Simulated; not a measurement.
# Cd2Cr4P8, r2SCAN: a self-consistent calculation at fixed positions

Program: an electronic-structure code (development build), plane waves with its own PAW datasets. The cell is a known structure type with other elements put in, then strained and with its atoms displaced. It was generated, and needn't be a real material.

## Input

Lengths are in Å, energies in eV and positions fractional. Keys for the starting density, mixing and convergence are left out.

```yaml
crystal:
  lattice:
    - [-0.00018, 5.015473, 5.015508]
    - [5.01529, 2.0e-06, 5.015327]
    - [5.015325, 5.015326, -3.3e-05]
  atoms:
    - { symbol: Cd, position: [0.018069, 0.01687, 0.934757] }
    - { symbol: Cd, position: [0.26988, 0.235161, 0.234678] }
    - { symbol: Cr, position: [0.621006, 0.626092, 0.635667] }
    - { symbol: Cr, position: [0.066596, 0.680645, 0.61922] }
    - { symbol: Cr, position: [0.565799, 0.672468, 0.132356] }
    - { symbol: Cr, position: [0.632542, 0.121977, 0.628191] }
    - { symbol: P, position: [0.394307, 0.409918, 0.393114] }
    - { symbol: P, position: [0.367221, 0.855156, 0.9389] }
    - { symbol: P, position: [0.355359, 0.395417, 0.864234] }
    - { symbol: P, position: [0.871363, 0.389907, 0.862362] }
    - { symbol: P, position: [0.817065, 0.363044, 0.405458] }
    - { symbol: P, position: [0.88307, 0.850353, 0.83382] }
    - { symbol: P, position: [0.39747, 0.8066, 0.393723] }
    - { symbol: P, position: [0.890861, 0.925948, 0.327143] }
kpoints:
  mp_grid: { grid: [3, 3, 3], shift: [0.0, 0.0, 0.0] }
magnetization:
  spin_polarized: false
scf:
  occupations: { method: fermi_dirac }
  lower_state_search: "off"
hamiltonian:
  pseudopotentials: { kind: paw }
  xc: r2scan
basis:
  ecutwfc: 500
```

## Result

- Free energy: -36132.2157 eV per cell, -2580.8726 eV per atom (its zero depends on the PAW datasets)
- Energy extrapolated to zero smearing: -36131.9870 eV per cell
- Valence electrons: 136
- k-points at the start of the run: 14
- Spin: not polarised

Electrons near each atom are the smooth valence density's integral over a sphere (radii in Å: Cd 1.40, Cr 1.40, P 1.39). The spheres may overlap, only waves up to 11 Å⁻¹ are summed, and the values aren't ionic charges.

| Atom | Electrons |
|---|---|
| Cd 1 | 19.56 |
| Cd 2 | 19.05 |
| Cr 3 | 13.27 |
| Cr 4 | 13.94 |
| Cr 5 | 14.27 |
| Cr 6 | 13.66 |
| P 7 | 4.59 |
| P 8 | 5.20 |
| P 9 | 4.67 |
| P 10 | 4.69 |
| P 11 | 4.59 |
| P 12 | 5.27 |
| P 13 | 4.99 |
| P 14 | 4.53 |

Long-wave Fourier components of the smooth valence density, as its integral over the cell times exp(-iG·r), in electrons:

| h k l | d, Å | Re | Im |
|---|---|---|---|
| 1 0 0 | 5.792 | -2.92 | -1.21 |
| 0 0 1 | 5.791 | 0.01 | 7.21 |
| 1 1 1 | 5.791 | -4.96 | -1.49 |
| 0 1 0 | 5.791 | 6.08 | 4.57 |
| 1 1 0 | 5.015 | 5.91 | -3.07 |
| 1 0 1 | 5.015 | -9.23 | 4.09 |
| 0 1 1 | 5.015 | 0.85 | 1.33 |
| 1 0 -1 | 3.546 | 29.2 | -20.3 |
| 2 1 1 | 3.546 | 30.4 | -0.98 |
| 1 -1 0 | 3.546 | 29.8 | -1.28 |
| 0 1 -1 | 3.546 | 27.5 | -6.02 |
| 1 1 2 | 3.546 | 27.2 | 10.5 |
| 1 2 1 | 3.546 | 29.4 | -2.92 |
| 2 1 0 | 3.025 | 20.8 | 28.5 |

This state isn't known to be the ground state.
